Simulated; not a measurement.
# Cu2F4, HSE06: a self-consistent calculation at fixed positions

Program: an electronic-structure code (development build), plane waves with its own PAW datasets. The cell is a known structure type with other elements put in, at an estimated volume. It was generated, and needn't be a real material.

## Input

Lengths are in Å, energies in eV and positions fractional. Keys for the starting density, mixing and convergence are left out.

```yaml
crystal:
  lattice:
    - [4.568286, 0.0, 0.0]
    - [0.0, 4.568286, 0.0]
    - [0.0, 0.0, 3.015879]
  atoms:
    - { symbol: Cu, position: [0.0, 0.0, 0.0], spin: 1.0 }
    - { symbol: Cu, position: [0.5, 0.5, 0.5], spin: -1.0 }
    - { symbol: F, position: [0.303, 0.303, 0.0] }
    - { symbol: F, position: [0.197, 0.803, 0.5] }
    - { symbol: F, position: [0.697, 0.697, 0.0] }
    - { symbol: F, position: [0.803, 0.197, 0.5] }
kpoints:
  mp_grid: { grid: [4, 4, 6], shift: [0, 0, 0] }
magnetization:
  spin_polarized: true
scf:
  occupations: { method: fermi_dirac }
hamiltonian:
  pseudopotentials: { kind: paw }
  xc: hse06
basis:
  ecutwfc: 420
```

## Result

- Free energy: -16479.7731 eV per cell, -2746.6288 eV per atom (its zero depends on the PAW datasets)
- Energy extrapolated to zero smearing: -16479.7731 eV per cell
- Valence electrons: 66
- k-points at the start of the run: 28
- Spin: collinear
- Total spin moment of the cell: about 0.0 μB

Electrons near each atom are the smooth valence density's integral over a sphere (radii in Å: Cu 1.40, F 0.96). The spheres may overlap, only waves up to 11 Å⁻¹ are summed, and the values aren't ionic charges. The spin moments are the program's own, from other spheres that don't overlap.

| Atom | Electrons | Spin moment, μB |
|---|---|---|
| Cu 1 | 18.99 | 0.84 |
| Cu 2 | 18.99 | -0.84 |
| F 3 | 6.80 | 0.02 |
| F 4 | 6.80 | -0.02 |
| F 5 | 6.80 | 0.02 |
| F 6 | 6.80 | -0.02 |

Long-wave Fourier components of the smooth valence density, as its integral over the cell times exp(-iG·r), in electrons:

| h k l | d, Å | Re | Im |
|---|---|---|---|
| 1 1 0 | 3.230 | 32.0 | 0.00 |
| 1 -1 0 | 3.230 | 32.0 | 0.00 |
| 0 1 1 | 2.517 | 20.0 | 0.00 |
| 0 1 -1 | 2.517 | 20.0 | 0.00 |
| 1 0 1 | 2.517 | 20.0 | 0.00 |
| 1 0 -1 | 2.517 | 20.0 | 0.00 |
| 0 2 0 | 2.284 | 10.7 | 0.00 |
| 2 0 0 | 2.284 | 10.7 | 0.00 |
| 1 1 1 | 2.204 | -15.8 | 0.00 |
| 1 1 -1 | 2.204 | -15.8 | 0.00 |
| 1 -1 1 | 2.204 | 15.8 | 0.00 |
| 1 -1 -1 | 2.204 | 15.8 | 0.00 |
| 1 2 0 | 2.043 | 9.76 | 0.00 |
| 1 -2 0 | 2.043 | -9.76 | 0.00 |

This state isn't known to be the ground state.
